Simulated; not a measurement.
# F2Br2, r2SCANh: a self-consistent calculation at fixed positions

Program: an electronic-structure code (development build), plane waves with its own PAW datasets. The cell is a known structure type with other elements put in, at an estimated volume. It was generated, and needn't be a real material.

## Input

Lengths are in Å, energies in eV and positions fractional. Keys for the starting density, mixing and convergence are left out.

```yaml
crystal:
  lattice:
    - [1.875363, 3.248219, 0.0]
    - [-1.875363, 3.248219, 0.0]
    - [0.0, 0.0, 6.087547]
  atoms:
    - { symbol: F, position: [0.33333, 0.33334, 0.0] }
    - { symbol: F, position: [0.66666, 0.66667, 0.5] }
    - { symbol: Br, position: [0.33333, 0.33334, 0.3779] }
    - { symbol: Br, position: [0.66666, 0.66667, 0.8779] }
kpoints:
  mp_grid: { grid: [3, 3, 2], shift: [0, 0, 0] }
magnetization:
  spin_polarized: false
scf:
  occupations: { method: fermi_dirac }
hamiltonian:
  pseudopotentials: { kind: paw }
  xc: r2scanh
basis:
  ecutwfc: 500
```

## Result

The hybrid ran on the mesh above. Its free energy and density were then corrected to a 6×6×3 mesh, by adding the change that an r2SCAN run showed between the two meshes.

- Free energy: -7194.3578 eV per cell, -1798.5894 eV per atom (its zero depends on the PAW datasets)
- Valence electrons: 28
- k-points at the start of the run: 6
- Spin: not polarised

Electrons near each atom are the smooth valence density's integral over a sphere (radii in Å: F 0.96, Br 1.40). The spheres may overlap, only waves up to 11 Å⁻¹ are summed, and the values aren't ionic charges.

| Atom | Electrons |
|---|---|
| F 1 | 6.60 |
| F 2 | 6.60 |
| Br 3 | 5.78 |
| Br 4 | 5.78 |

Long-wave Fourier components of the smooth valence density, as the integral over the cell of the density times exp(-iG·r), in electrons:

| h k l | d, Å | Re | Im |
|---|---|---|---|
| 0 1 0 | 3.248 | -8.71 | 0.00 |
| 1 1 0 | 3.248 | -8.71 | 0.00 |
| 1 0 0 | 3.248 | -8.71 | 0.00 |
| 0 0 2 | 3.044 | 11.0 | 5.57 |
| 0 1 1 | 2.866 | -3.00 | -6.00 |
| 0 1 -1 | 2.866 | 3.00 | -6.00 |
| 1 0 1 | 2.866 | -3.00 | -6.00 |
| 1 0 -1 | 2.866 | 3.00 | -6.00 |
| 1 1 1 | 2.866 | 3.00 | 6.00 |
| 1 1 -1 | 2.866 | -3.00 | 6.00 |
| 0 1 2 | 2.221 | -4.43 | -1.22 |
| 0 1 -2 | 2.221 | -4.43 | 1.22 |
| 1 0 2 | 2.221 | -4.43 | -1.22 |
| 1 0 -2 | 2.221 | -4.43 | 1.22 |

This state isn't known to be the ground state.
